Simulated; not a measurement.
# AgBiS2, a composed functional: a self-consistent calculation at fixed positions

Program: an electronic-structure code (development build), plane waves with its own PAW datasets. The cell is a known structure type with other elements put in, at an estimated volume. It was generated, and needn't be a real material.

## Input

Lengths are in Å, energies in eV and positions fractional. Keys for the starting density, mixing and convergence are left out.

```yaml
crystal:
  lattice:
    - [1.182752, -3.809068, 0.0]
    - [0.0, 2.088154, -3.398166]
    - [5.542231, 3.809068, 0.0]
  atoms:
    - { symbol: Ag, position: [0.0, 0.0, 0.0] }
    - { symbol: Bi, position: [0.5, 0.5, 0.5] }
    - { symbol: S, position: [0.26, 0.74, 0.78] }
    - { symbol: S, position: [0.74, 0.26, 0.22] }
kpoints:
  mp_grid: { grid: [5, 5, 3], shift: [0.5, 0.5, 0.5] }
magnetization:
  spin_polarized: false
scf:
  occupations: { method: fermi_dirac }
  lower_state_search: "off"
hamiltonian:
  pseudopotentials: { kind: paw }
  xc: { exchange: r2scan, correlation: pbesol }
basis:
  ecutwfc: 500
```

## Result

- Free energy: -21856.7269 eV per cell, -5464.1817 eV per atom (its zero depends on the PAW datasets)
- Energy extrapolated to zero smearing: -21856.7268 eV per cell
- Valence electrons: 46
- k-points at the start of the run: 24
- Spin: not polarised

Electrons near each atom are the smooth valence density's integral over a sphere (radii in Å: Ag 1.40, Bi 1.40, S 1.32). The spheres may overlap, only waves up to 11 Å⁻¹ are summed, and the values aren't ionic charges.

| Atom | Electrons |
|---|---|
| Ag 1 | 17.99 |
| Bi 2 | 12.55 |
| S 3 | 5.32 |
| S 4 | 5.32 |

Long-wave Fourier components of the smooth valence density, as the integral over the cell of the density times exp(-iG·r), in electrons:

| h k l | d, Å | Re | Im |
|---|---|---|---|
| 0 0 1 | 6.318 | 6.51 | 0.00 |
| 1 0 0 | 3.398 | 4.53 | 0.00 |
| 0 1 0 | 3.398 | 4.53 | 0.00 |
| 1 -1 -1 | 3.398 | 4.53 | 0.00 |
| 1 0 -1 | 3.245 | 15.8 | 0.00 |
| 1 -1 0 | 3.245 | 15.8 | 0.00 |
| 0 1 1 | 3.245 | 15.8 | 0.00 |
| 0 0 2 | 3.159 | 16.0 | 0.00 |
| 0 1 -1 | 2.791 | 23.7 | 0.00 |
| 1 0 1 | 2.791 | 23.7 | 0.00 |
| 1 -1 -2 | 2.791 | 23.7 | 0.00 |
| 1 0 -2 | 2.553 | 3.55 | 0.00 |
| 0 1 2 | 2.553 | 3.55 | 0.00 |
| 1 -1 1 | 2.553 | 3.54 | 0.00 |

This state isn't known to be the ground state.
